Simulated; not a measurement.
# FeN, r2SCAN: a self-consistent calculation at fixed positions

Program: an electronic-structure code (development build), plane waves with its own PAW datasets. The cell is a known structure type with other elements put in, at an estimated volume. It was generated, and needn't be a real material.

## Input

Lengths are in Å, energies in eV and positions fractional. Keys for the starting density, mixing and convergence are left out.

```yaml
crystal:
  lattice:
    - [0.0, 2.11101982, 2.11101982]
    - [2.11101982, 0.0, 2.11101982]
    - [2.11101982, 2.11101982, 0.0]
  atoms:
    - { symbol: Fe, position: [0.0, 0.0, 0.0], spin: 5.0 }
    - { symbol: "N", position: [0.5, 0.5, 0.5] }
kpoints:
  mp_grid: { grid: [7, 7, 7], shift: [0.0, 0.0, 0.0] }
magnetization:
  spin_polarized: true
scf:
  occupations: { method: fermi_dirac }
hamiltonian:
  pseudopotentials: { kind: paw }
  xc: r2scan
basis:
  ecutwfc: 500
```

## Result

- Free energy: -4870.4744 eV per cell, -2435.2372 eV per atom (its zero depends on the PAW datasets)
- Energy extrapolated to zero smearing: -4870.4448 eV per cell
- Valence electrons: 21
- k-points at the start of the run: 20
- Spin: collinear
- Total spin moment of the cell: about 3.7 μB

Electrons near each atom are the smooth valence density's integral over a sphere (radii in Å: Fe 1.40, N 1.02). The spheres may overlap, only waves up to 11 Å⁻¹ are summed, and the values aren't ionic charges. The spin moments are the program's own, from other spheres that don't overlap.

| Atom | Electrons | Spin moment, μB |
|---|---|---|
| Fe 1 | 15.80 | 3.28 |
| N 2 | 4.93 | 0.22 |

Long-wave Fourier components of the smooth valence density, as its integral over the cell times exp(-iG·r), in electrons:

| h k l | d, Å | Re | Im |
|---|---|---|---|
| 0 0 1 | 2.438 | 7.09 | 0.00 |
| 0 1 0 | 2.438 | 7.09 | 0.00 |
| 1 0 0 | 2.438 | 7.09 | 0.00 |
| 1 1 1 | 2.438 | 7.09 | 0.00 |
| 0 1 1 | 2.111 | 11.1 | 0.00 |
| 1 0 1 | 2.111 | 11.1 | 0.00 |
| 1 1 0 | 2.111 | 11.1 | 0.00 |
| 0 1 -1 | 1.493 | 6.92 | 0.00 |
| 1 0 -1 | 1.493 | 6.92 | 0.00 |
| 1 1 2 | 1.493 | 6.92 | 0.00 |
| 1 2 1 | 1.493 | 6.92 | 0.00 |
| 1 -1 0 | 1.493 | 6.92 | 0.00 |
| 2 1 1 | 1.493 | 6.92 | 0.00 |
| 0 1 2 | 1.273 | 3.97 | 0.00 |

This state isn't known to be the ground state.
